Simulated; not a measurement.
# As2Ge2Se8Cd2, r2SCAN: a self-consistent calculation at fixed positions

Program: an electronic-structure code (development build), plane waves with its own PAW datasets. The cell is a slab in vacuum. It was generated, and needn't be a real material.

## Input

Lengths are in Å, energies in eV and positions fractional. Keys for the starting density, mixing and convergence are left out.

```yaml
crystal:
  lattice:
    - [6.096321, 0.0, 0.0]
    - [0.267367, -10.724455, 0.0]
    - [0.0, 0.0, 21.62038395]
  atoms:
    - { symbol: As, position: [0.618239, 0.502712, 0.39314751] }
    - { symbol: As, position: [0.589627, 0.002469, 0.39428185] }
    - { symbol: Ge, position: [0.53047, 0.272243, 0.58327112] }
    - { symbol: Ge, position: [0.192748, 0.759076, 0.47434351] }
    - { symbol: Se, position: [0.876728, 0.266922, 0.6068525] }
    - { symbol: Se, position: [0.062526, 0.762737, 0.58026575] }
    - { symbol: Se, position: [0.386948, 0.441053, 0.53370814] }
    - { symbol: Se, position: [0.116104, 0.578861, 0.41658681] }
    - { symbol: Se, position: [0.403548, 0.07429, 0.53244224] }
    - { symbol: Se, position: [0.084947, 0.918877, 0.41575841] }
    - { symbol: Se, position: [0.546828, 0.762833, 0.46896723] }
    - { symbol: Se, position: [0.82369, 0.252769, 0.42759496] }
    - { symbol: Cd, position: [0.13289, 0.25378, 0.49958618] }
    - { symbol: Cd, position: [0.615478, 0.760672, 0.59329076] }
kpoints:
  mp_grid: { grid: [3, 2, 1], shift: [0.5, 0.5, 0.0] }
magnetization:
  spin_polarized: false
scf:
  occupations: { method: fermi_dirac }
  lower_state_search: "off"
hamiltonian:
  pseudopotentials: { kind: paw }
  xc: r2scan
efield:
  axis: 3
  dipole_correction: true
basis:
  ecutwfc: 500
```

## Result

- Free energy: -78690.7712 eV per cell, -5620.7694 eV per atom (its zero depends on the PAW datasets)
- Energy extrapolated to zero smearing: -78690.5998 eV per cell
- Valence electrons: 226
- k-points at the start of the run: 3
- Spin: not polarised

Electrons near each atom are the smooth valence density's integral over a sphere (radii in Å: As 1.40, Ge 1.40, Se 1.40, Cd 1.40). The spheres may overlap, only waves up to 11 Å⁻¹ are summed, and the values aren't ionic charges.

| Atom | Electrons |
|---|---|
| As 1 | 13.37 |
| As 2 | 13.36 |
| Ge 3 | 13.14 |
| Ge 4 | 13.46 |
| Se 5 | 15.09 |
| Se 6 | 14.92 |
| Se 7 | 14.98 |
| Se 8 | 14.85 |
| Se 9 | 14.87 |
| Se 10 | 14.97 |
| Se 11 | 15.09 |
| Se 12 | 14.83 |
| Cd 13 | 18.78 |
| Cd 14 | 18.49 |

Long-wave Fourier components of the smooth valence density, as its integral over the cell times exp(-iG·r), in electrons:

| h k l | d, Å | Re | Im |
|---|---|---|---|
| 0 0 1 | 21.620 | -200 | -4.70 |
| 0 0 2 | 10.810 | 132 | 7.27 |
| 0 1 0 | 10.725 | -0.44 | 2.23 |
| 0 1 1 | 9.607 | 6.71 | -2.66 |
| 0 1 -1 | 9.607 | -6.49 | -0.58 |
| 0 1 2 | 7.614 | -10.6 | 1.45 |
| 0 1 -2 | 7.614 | 12.0 | -2.14 |
| 0 0 3 | 7.207 | -48.6 | -6.81 |
| 1 0 0 | 6.094 | -12.9 | -7.55 |
| 0 1 3 | 5.982 | 12.1 | 1.68 |
| 0 1 -3 | 5.982 | -14.9 | 5.89 |
| 1 0 1 | 5.866 | 9.97 | 8.48 |
| 1 0 -1 | 5.866 | 13.3 | 17.9 |
| 0 0 4 | 5.405 | -21.6 | 4.02 |

This state isn't known to be the ground state.
